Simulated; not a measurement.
# MnCo2S2Sn2, a composed functional: a self-consistent calculation at fixed positions

Program: an electronic-structure code (development build), plane waves with its own PAW datasets. The cell is a crystal's, with a point defect. It was generated, and needn't be a real material.

## Input

Lengths are in Å, energies in eV and positions fractional. Keys for the starting density, mixing and convergence are left out.

```yaml
crystal:
  lattice:
    - [2.785339, 4.570495, 0.080336]
    - [-2.609112, 4.468751, 0.050474]
    - [-0.034352, -2.951393, 4.312586]
  atoms:
    - { symbol: Mn, position: [0.002404, 0.982507, 0.52146] }
    - { symbol: Co, position: [0.509741, 0.962717, 0.474987] }
    - { symbol: Co, position: [0.038873, 0.53966, 0.558275] }
    - { symbol: S, position: [0.294589, 0.269595, 0.838945] }
    - { symbol: S, position: [0.714625, 0.714921, 0.154117] }
    - { symbol: Sn, position: [0.479265, 0.485134, 0.498056] }
    - { symbol: Sn, position: [0.977896, 0.982238, 0.981988] }
kpoints:
  mp_grid: { grid: [4, 4, 4], shift: [0.5, 0.5, 0.5] }
magnetization:
  spin_polarized: false
scf:
  occupations: { method: cold, width: 0.016 }
  lower_state_search: "off"
hamiltonian:
  pseudopotentials: { kind: paw }
  xc:
    exchange: { pbe: { weight: 1.0, kappa: 0.714, mu: 0.1598 } }
    correlation: pbesol
basis:
  ecutwfc: 420
```

## Result

- Free energy: -27843.4449 eV per cell, -3977.6350 eV per atom (its zero depends on the PAW datasets)
- Energy extrapolated to zero smearing: -27843.4449 eV per cell
- Valence electrons: 89
- k-points at the start of the run: 32
- Spin: not polarised

Electrons near each atom are the smooth valence density's integral over a sphere (radii in Å: Mn 1.40, Co 1.39, S 1.32, Sn 1.40). The spheres may overlap, only waves up to 11 Å⁻¹ are summed, and the values aren't ionic charges.

| Atom | Electrons |
|---|---|
| Mn 1 | 15.29 |
| Co 2 | 17.43 |
| Co 3 | 17.57 |
| S 4 | 5.72 |
| S 5 | 5.76 |
| Sn 6 | 12.43 |
| Sn 7 | 12.44 |

Long-wave Fourier components of the smooth valence density, as its integral over the cell times exp(-iG·r), in electrons:

| h k l | d, Å | Re | Im |
|---|---|---|---|
| 1 0 0 | 4.464 | 10.1 | -2.73 |
| 0 0 1 | 4.355 | -36.1 | 5.81 |
| 0 1 0 | 4.307 | 11.0 | 8.49 |
| 1 1 -1 | 4.231 | 15.7 | -5.21 |
| 1 0 -1 | 3.777 | 0.62 | -4.49 |
| 1 1 0 | 3.765 | -1.91 | 9.75 |
| 0 1 -1 | 3.726 | 1.28 | -1.72 |
| 1 0 1 | 2.714 | 9.88 | 12.4 |
| 1 -1 0 | 2.696 | 5.19 | 2.37 |
| 2 1 -1 | 2.672 | 7.73 | -1.57 |
| 0 1 1 | 2.661 | 6.40 | -8.57 |
| 1 1 -2 | 2.611 | 2.92 | 3.80 |
| 1 2 -1 | 2.587 | 8.98 | 8.05 |
| 2 1 0 | 2.309 | 13.1 | 9.32 |

This state isn't known to be the ground state.
